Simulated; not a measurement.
# O4PbBa2, PBE: a self-consistent calculation at fixed positions

Program: an electronic-structure code (development build), plane waves with its own PAW datasets. The cell matches entry 2020363 of the Crystallography Open Database, at 1.003 times its volume per atom.

## Input

Lengths are in Å, energies in eV and positions fractional. Keys for the starting density, mixing and convergence are left out.

```yaml
crystal:
  lattice:
    - [-2.15052008, 2.15052008, 6.62123934]
    - [2.15052008, -2.15052008, 6.62123934]
    - [2.15052008, 2.15052008, -6.62123934]
  atoms:
    - { symbol: O, position: [0.5, 0.0, 0.5] }
    - { symbol: O, position: [0.0, 0.5, 0.5] }
    - { symbol: Pb, position: [0.0, 0.0, 0.0] }
    - { symbol: Ba, position: [0.3554, 0.3554, 0.0] }
    - { symbol: Ba, position: [0.6446, 0.6446, 0.0] }
    - { symbol: O, position: [0.1619, 0.1619, 0.0] }
    - { symbol: O, position: [0.8381, 0.8381, 0.0] }
kpoints:
  mp_grid: { grid: [5, 5, 6], shift: [0.5, 0.5, 0.0] }
magnetization:
  spin_polarized: false
scf:
  occupations: { method: fermi_dirac, width: 0.0158 }
hamiltonian:
  pseudopotentials: { kind: paw }
  xc: pbe
basis:
  ecutwfc: 420
```

## Result

- Free energy: -26079.0858 eV per cell, -3725.5837 eV per atom (its zero depends on the PAW datasets)
- Energy extrapolated to zero smearing: -26079.0858 eV per cell
- Valence electrons: 58
- k-points at the start of the run: 48
- Spin: not polarised

Electrons near each atom are the smooth valence density's integral over a sphere (radii in Å: O 0.95, Pb 1.40, Ba 1.40). The spheres may overlap, only waves up to 11 Å⁻¹ are summed, and the values aren't ionic charges.

| Atom | Electrons |
|---|---|
| O 1 | 5.68 |
| O 2 | 5.68 |
| Pb 3 | 12.33 |
| Ba 4 | 7.39 |
| Ba 5 | 7.39 |
| O 6 | 5.59 |
| O 7 | 5.59 |

Long-wave Fourier components of the smooth valence density, as its integral over the cell times exp(-iG·r), in electrons:

| h k l | d, Å | Re | Im |
|---|---|---|---|
| 1 1 -1 | 6.621 | 14.5 | 0.00 |
| 0 1 0 | 4.091 | 8.48 | 0.00 |
| 0 1 -1 | 4.091 | 8.48 | 0.00 |
| 1 0 0 | 4.091 | 8.48 | 0.00 |
| 1 0 -1 | 4.091 | 8.48 | 0.00 |
| 2 2 -2 | 3.311 | 4.68 | 0.00 |
| 1 2 -2 | 3.080 | 4.95 | 0.00 |
| 1 2 -1 | 3.080 | 4.95 | 0.00 |
| 2 1 -2 | 3.080 | 4.95 | 0.00 |
| 2 1 -1 | 3.080 | 4.95 | 0.00 |
| 0 0 1 | 3.041 | 14.6 | 0.00 |
| 1 -1 0 | 3.041 | 14.6 | 0.00 |
| 0 2 -1 | 2.764 | -7.09 | 0.00 |
| 1 1 0 | 2.764 | -7.09 | 0.00 |

This state isn't known to be the ground state.
